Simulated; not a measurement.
# S8Na4As4, r2SCAN: a self-consistent calculation at fixed positions

Program: an electronic-structure code (development build), plane waves with its own PAW datasets. The cell is a known structure type with other elements put in, at an estimated volume, with no exact symmetry. It was generated, and needn't be a real material.

## Input

Lengths are in Å, energies in eV and positions fractional. Keys for the starting density, mixing and convergence are left out.

```yaml
crystal:
  lattice:
    - [4.35940507, -0.16911403, 4.34404097]
    - [-0.02899589, 11.21596387, -0.43225688]
    - [-3.7111786, -0.14889563, 4.13863413]
  atoms:
    - { symbol: S, position: [0.591153, 0.131692, 0.240833] }
    - { symbol: S, position: [0.404491, 0.621016, 0.269014] }
    - { symbol: S, position: [0.408955, 0.876018, 0.772364] }
    - { symbol: S, position: [0.601456, 0.382762, 0.728611] }
    - { symbol: Na, position: [0.514061, 0.120917, 0.732121] }
    - { symbol: Na, position: [0.493086, 0.622509, 0.776545] }
    - { symbol: Na, position: [0.48841, 0.870857, 0.277678] }
    - { symbol: Na, position: [0.504756, 0.37781, 0.225651] }
    - { symbol: S, position: [0.027475, 0.157394, 0.618383] }
    - { symbol: S, position: [0.985862, 0.662104, 0.867537] }
    - { symbol: S, position: [0.976078, 0.84089, 0.349483] }
    - { symbol: S, position: [0.019064, 0.340814, 0.14082] }
    - { symbol: As, position: [0.960114, 0.144991, 0.219946] }
    - { symbol: As, position: [0.046432, 0.637655, 0.281867] }
    - { symbol: As, position: [0.03943, 0.859106, 0.784427] }
    - { symbol: As, position: [0.972071, 0.362797, 0.727235] }
kpoints:
  mp_grid: { grid: [3, 2, 3], shift: [0.0, 0.5, 0.0] }
magnetization:
  spin_polarized: false
scf:
  occupations: { method: fermi_dirac }
  lower_state_search: "off"
hamiltonian:
  pseudopotentials: { kind: paw }
  xc: r2scan
basis:
  ecutwfc: 500
```

## Result

- Free energy: -32670.0897 eV per cell, -2041.8806 eV per atom (its zero depends on the PAW datasets)
- Energy extrapolated to zero smearing: -32670.0895 eV per cell
- Valence electrons: 144
- k-points at the start of the run: 9
- Spin: not polarised

Electrons near each atom are the smooth valence density's integral over a sphere (radii in Å: S 1.32, Na 1.40, As 1.40). The spheres may overlap, only waves up to 11 Å⁻¹ are summed, and the values aren't ionic charges.

| Atom | Electrons |
|---|---|
| S 1 | 5.34 |
| S 2 | 5.37 |
| S 3 | 5.34 |
| S 4 | 5.30 |
| Na 5 | 8.25 |
| Na 6 | 8.25 |
| Na 7 | 8.25 |
| Na 8 | 8.25 |
| S 9 | 5.33 |
| S 10 | 5.35 |
| S 11 | 5.27 |
| S 12 | 5.36 |
| As 13 | 14.12 |
| As 14 | 14.00 |
| As 15 | 13.97 |
| As 16 | 13.91 |

Long-wave Fourier components of the smooth valence density, as the integral over the cell of the density times exp(-iG·r), in electrons:

| h k l | d, Å | Re | Im |
|---|---|---|---|
| 0 1 0 | 11.192 | -1.25 | 0.12 |
| 1 0 0 | 6.139 | 21.9 | -1.53 |
| 0 2 0 | 5.596 | -16.8 | 0.18 |
| 0 0 1 | 5.546 | 0.74 | -0.76 |
| 1 -1 0 | 5.509 | -16.6 | 1.45 |
| 1 1 0 | 5.264 | 15.8 | 0.24 |
| 0 1 -1 | 5.073 | -1.41 | 0.07 |
| 0 1 1 | 4.872 | -2.89 | 0.72 |
| 1 -2 0 | 4.251 | -16.2 | -0.45 |
| 1 0 1 | 4.223 | 0.32 | -0.05 |
| 1 -1 1 | 4.053 | 15.0 | -0.51 |
| 0 2 -1 | 4.043 | 20.2 | -1.03 |
| 1 2 0 | 4.029 | -15.1 | 0.62 |
| 1 0 -1 | 4.016 | 0.88 | 0.36 |

This state isn't known to be the ground state.
